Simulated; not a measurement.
# O4I2Bi2Li2, r2SCAN: a self-consistent calculation at fixed positions

Program: an electronic-structure code (development build), plane waves with its own PAW datasets. The cell is a known structure type with other elements put in, at an estimated volume, with no exact symmetry. It was generated, and needn't be a real material.

## Input

Lengths are in Å, energies in eV and positions fractional. Keys for the starting density, mixing and convergence are left out.

```yaml
crystal:
  lattice:
    - [5.55770898, -0.00665517, 0.18452791]
    - [2.78656841, -6.52281679, 0.16319306]
    - [-0.17757208, 0.05889037, -5.44358874]
  atoms:
    - { symbol: O, position: [0.234781, 0.995345, 0.970464] }
    - { symbol: O, position: [0.767899, 0.980899, 0.483453] }
    - { symbol: O, position: [0.765117, 0.99034, 0.968767] }
    - { symbol: O, position: [0.202649, 0.013717, 0.525062] }
    - { symbol: I, position: [0.701823, 0.540423, 0.70247] }
    - { symbol: I, position: [0.241488, 0.496587, 0.241379] }
    - { symbol: Bi, position: [0.067791, 0.870247, 0.744263] }
    - { symbol: Bi, position: [0.918427, 0.189618, 0.26089] }
    - { symbol: Li, position: [0.404902, 0.203557, 0.739786] }
    - { symbol: Li, position: [0.590581, 0.757754, 0.261018] }
kpoints:
  mp_grid: { grid: [4, 3, 4], shift: [0.5, 0.5, 0.0] }
magnetization:
  spin_polarized: false
scf:
  occupations: { method: cold, width: 0.0393 }
  lower_state_search: "off"
hamiltonian:
  pseudopotentials: { kind: paw }
  xc: r2scan
basis:
  ecutwfc: 500
```

## Result

- Free energy: -42560.5368 eV per cell, -4256.0537 eV per atom (its zero depends on the PAW datasets)
- Energy extrapolated to zero smearing: -42560.5368 eV per cell
- Valence electrons: 94
- k-points at the start of the run: 24
- Spin: not polarised

Electrons near each atom are the smooth valence density's integral over a sphere (radii in Å: O 0.95, I 1.40, Bi 1.40, Li 1.40). The spheres may overlap, only waves up to 11 Å⁻¹ are summed, and the values aren't ionic charges.

| Atom | Electrons |
|---|---|
| O 1 | 5.72 |
| O 2 | 5.61 |
| O 3 | 5.62 |
| O 4 | 5.77 |
| I 5 | 15.13 |
| I 6 | 15.14 |
| Bi 7 | 13.42 |
| Bi 8 | 12.66 |
| Li 9 | 2.41 |
| Li 10 | 2.36 |

Long-wave Fourier components of the smooth valence density, as its integral over the cell times exp(-iG·r), in electrons:

| h k l | d, Å | Re | Im |
|---|---|---|---|
| 0 1 0 | 6.518 | 7.65 | 1.74 |
| 0 0 1 | 5.434 | -5.05 | 1.76 |
| 1 1 0 | 5.108 | 17.9 | -3.11 |
| 1 0 0 | 5.103 | 16.3 | 0.51 |
| 0 1 -1 | 4.219 | 18.5 | -7.35 |
| 0 1 1 | 4.130 | -13.6 | 6.61 |
| 1 1 -1 | 3.857 | -13.5 | 1.70 |
| 1 0 -1 | 3.820 | 10.4 | -1.06 |
| 1 0 1 | 3.627 | -11.3 | -7.61 |
| 1 1 1 | 3.600 | 10.9 | 6.92 |
| 1 2 0 | 3.423 | 6.50 | 0.20 |
| 1 -1 0 | 3.419 | 12.6 | 2.07 |
| 0 2 0 | 3.259 | 29.0 | -1.77 |
| 1 2 -1 | 2.975 | 35.6 | -8.75 |

This state isn't known to be the ground state.
